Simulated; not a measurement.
# BaS, PBE with spin-orbit coupling: a self-consistent calculation at fixed positions

Program: an electronic-structure code (development build), plane waves with its own PAW datasets. The cell is a known structure type with other elements put in, at an estimated volume, with no exact symmetry. It was generated, and needn't be a real material.

## Input

Lengths are in Å, energies in eV and positions fractional. Keys for the starting density, mixing and convergence are left out.

```yaml
crystal:
  lattice:
    - [-0.00365679, 3.35093301, 3.3601393]
    - [3.27946336, 0.07032394, 3.28615956]
    - [3.24141731, 3.23890723, 0.10836899]
  atoms:
    - { symbol: Ba, position: [0.98772, 0.011357, 0.991677] }
    - { symbol: S, position: [0.494213, 0.494701, 0.518323] }
kpoints:
  mp_grid: { grid: [5, 5, 5], shift: [0.5, 0.5, 0.0] }
magnetization:
  noncollinear: true
  spin_orbit: true
scf:
  occupations: { method: fermi_dirac }
hamiltonian:
  pseudopotentials: { kind: paw_fr }
  xc: pbe
basis:
  ecutwfc: 420
```

## Result

- Free energy: -6860.5910 eV per cell, -3430.2955 eV per atom (its zero depends on the PAW datasets)
- Energy extrapolated to zero smearing: -6860.5910 eV per cell
- Valence electrons: 16
- k-points at the start of the run: 63
- Spin: spinor wavefunctions, with every site's spin moment under 0.01 μB

Electrons near each atom are the smooth valence density's integral over a sphere (radii in Å: Ba 1.40, S 1.32). The spheres may overlap, only waves up to 11 Å⁻¹ are summed, and the values aren't ionic charges.

| Atom | Electrons |
|---|---|
| Ba 1 | 7.34 |
| S 2 | 5.29 |

Long-wave Fourier components of the smooth valence density, as its integral over the cell times exp(-iG·r), in electrons:

| h k l | d, Å | Re | Im |
|---|---|---|---|
| 1 0 0 | 3.841 | 1.10 | 0.24 |
| 1 1 1 | 3.835 | 1.11 | 0.46 |
| 0 1 0 | 3.726 | 1.07 | -0.47 |
| 0 0 1 | 3.668 | 1.08 | 0.67 |
| 1 1 0 | 3.265 | 7.10 | 0.24 |
| 0 1 1 | 3.262 | 7.08 | -0.33 |
| 1 0 1 | 3.256 | 7.03 | 0.25 |
| 2 1 1 | 2.373 | 3.42 | 0.25 |
| 1 2 1 | 2.321 | 3.20 | -0.04 |
| 1 -1 0 | 2.320 | 3.17 | 0.27 |
| 1 0 -1 | 2.295 | 3.06 | 0.24 |
| 1 1 2 | 2.289 | 3.02 | -0.02 |
| 0 1 -1 | 2.244 | 2.81 | -0.02 |
| 2 2 1 | 2.003 | 0.29 | 0.05 |

This state isn't known to be the ground state.
